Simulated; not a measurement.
# Sr4N2Br2, a composed functional: a self-consistent calculation at fixed positions

Program: an electronic-structure code (development build), plane waves with its own PAW datasets. The cell is a known structure type with other elements put in, at an estimated volume, with no exact symmetry. It was generated, and needn't be a real material.

## Input

Lengths are in Å, energies in eV and positions fractional. Keys for the starting density, mixing and convergence are left out.

```yaml
crystal:
  lattice:
    - [6.01247121, 3.42272132, -0.05478772]
    - [-2.00995557, 3.43276497, 0.02862253]
    - [-0.07430244, -2.27022392, 7.27991958]
  atoms:
    - { symbol: Sr, position: [0.127275, 0.345875, 0.68289] }
    - { symbol: Sr, position: [0.609953, 0.861135, 0.697496] }
    - { symbol: Sr, position: [0.401078, 0.171278, 0.30145] }
    - { symbol: Sr, position: [0.906125, 0.657622, 0.286374] }
    - { symbol: "N", position: [0.240261, 0.759255, 0.510006] }
    - { symbol: "N", position: [0.750151, 0.276042, 0.518667] }
    - { symbol: Br, position: [0.996751, 0.034128, 0.997337] }
    - { symbol: Br, position: [0.498527, 0.527977, 0.0178] }
kpoints:
  mp_grid: { grid: [3, 5, 3], shift: [0.0, 0.0, 0.0] }
magnetization:
  spin_polarized: false
scf:
  occupations: { method: fermi_dirac }
  lower_state_search: "off"
hamiltonian:
  pseudopotentials: { kind: paw }
  xc:
    exchange: { pbe: { weight: 1.0, kappa: 0.891, mu: 0.2754 } }
    correlation: pbesol
basis:
  ecutwfc: 420
```

## Result

- Free energy: -20771.6846 eV per cell, -2596.4606 eV per atom (its zero depends on the PAW datasets)
- Energy extrapolated to zero smearing: -20771.6843 eV per cell
- Valence electrons: 64
- k-points at the start of the run: 23
- Spin: not polarised

Electrons near each atom are the smooth valence density's integral over a sphere (radii in Å: Sr 1.40, N 1.02, Br 1.40). The spheres may overlap, only waves up to 11 Å⁻¹ are summed, and the values aren't ionic charges.

| Atom | Electrons |
|---|---|
| Sr 1 | 8.13 |
| Sr 2 | 8.10 |
| Sr 3 | 8.09 |
| Sr 4 | 8.08 |
| N 5 | 4.66 |
| N 6 | 4.60 |
| Br 7 | 6.18 |
| Br 8 | 6.19 |

Long-wave Fourier components of the smooth valence density, as the integral over the cell of the density times exp(-iG·r), in electrons:

| h k l | d, Å | Re | Im |
|---|---|---|---|
| 0 0 1 | 7.284 | -8.76 | -0.18 |
| 1 0 0 | 6.816 | -0.13 | -0.78 |
| 1 0 -1 | 5.466 | -0.04 | 1.41 |
| 1 0 1 | 4.599 | 0.01 | 0.83 |
| 0 1 0 | 3.851 | -0.47 | -0.71 |
| 0 1 -1 | 3.823 | 0.05 | -0.68 |
| 0 0 2 | 3.642 | -2.04 | -4.07 |
| 1 0 -2 | 3.469 | 0.41 | -0.32 |
| 1 -1 0 | 3.434 | 0.87 | 0.33 |
| 2 0 0 | 3.408 | 3.77 | -0.88 |
| 1 1 -1 | 3.386 | -0.44 | -1.11 |
| 2 0 -1 | 3.312 | -5.67 | 5.57 |
| 1 -1 1 | 3.284 | -5.67 | 0.75 |
| 1 1 0 | 3.277 | -5.25 | 0.63 |

This state isn't known to be the ground state.
